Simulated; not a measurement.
# Mo2N4, a composed functional: a self-consistent calculation at fixed positions

Program: an electronic-structure code (development build), plane waves with its own PAW datasets. The cell is a known structure type with other elements put in, at an estimated volume. It was generated, and needn't be a real material.

## Input

Lengths are in Å, energies in eV and positions fractional. Keys for the starting density, mixing and convergence are left out.

```yaml
crystal:
  lattice:
    - [0.0, 2.634732, 0.0]
    - [3.619564, -1.317366, 0.0]
    - [-0.599258, 1.317366, -5.371126]
  atoms:
    - { symbol: Mo, position: [0.8452, 0.3922, 0.7018] }
    - { symbol: Mo, position: [0.1548, 0.6078, 0.2982] }
    - { symbol: "N", position: [0.1665, 0.2568, 0.9688] }
    - { symbol: "N", position: [0.8785, 0.7432, 0.0312] }
    - { symbol: "N", position: [0.5933, 0.8021, 0.6067] }
    - { symbol: "N", position: [0.3979, 0.1979, 0.3933] }
kpoints:
  mp_grid: { grid: [5, 4, 2], shift: [0, 0, 0] }
magnetization:
  spin_polarized: false
scf:
  occupations: { method: fermi_dirac }
hamiltonian:
  pseudopotentials: { kind: paw }
  xc: { exchange: pbe, correlation: pbe, exx: { coeff: 0.431 } }
basis:
  ecutwfc: 420
```

## Result

The hybrid ran on the mesh above. Its free energy and density were then corrected to a 7×5×4 mesh, by adding the change that a PBE run showed between the two meshes.

- Free energy: -11448.6938 eV per cell, -1908.1156 eV per atom (its zero depends on the PAW datasets)
- Valence electrons: 48
- k-points at the start of the run: 22
- Spin: not polarised

Electrons near each atom are the smooth valence density's integral over a sphere (radii in Å: Mo 1.40, N 1.02). The spheres may overlap, only waves up to 11 Å⁻¹ are summed, and the values aren't ionic charges.

| Atom | Electrons |
|---|---|
| Mo 1 | 13.68 |
| Mo 2 | 13.68 |
| N 3 | 4.92 |
| N 4 | 4.92 |
| N 5 | 5.09 |
| N 6 | 5.09 |

Long-wave Fourier components of the smooth valence density, as its integral over the cell times exp(-iG·r), in electrons:

| h k l | d, Å | Re | Im |
|---|---|---|---|
| 0 0 1 | 5.371 | -4.98 | 0.00 |
| 0 1 0 | 3.597 | -11.8 | 0.00 |
| 0 1 -1 | 3.155 | -5.01 | 0.00 |
| 0 1 1 | 2.846 | 7.51 | 0.00 |
| 0 0 2 | 2.686 | -3.97 | 0.00 |
| 1 0 0 | 2.431 | 5.39 | -0.59 |
| 1 -1 1 | 2.431 | 5.37 | -0.59 |
| 1 0 1 | 2.391 | -5.57 | -0.51 |
| 1 -1 0 | 2.391 | -5.59 | -0.51 |
| 0 1 -2 | 2.276 | 4.05 | 0.00 |
| 1 0 -1 | 2.073 | 11.9 | -0.14 |
| 1 -1 2 | 2.073 | 11.9 | -0.14 |
| 0 1 2 | 2.046 | 8.27 | 0.00 |
| 1 0 2 | 2.000 | 5.04 | -0.44 |

This state isn't known to be the ground state.
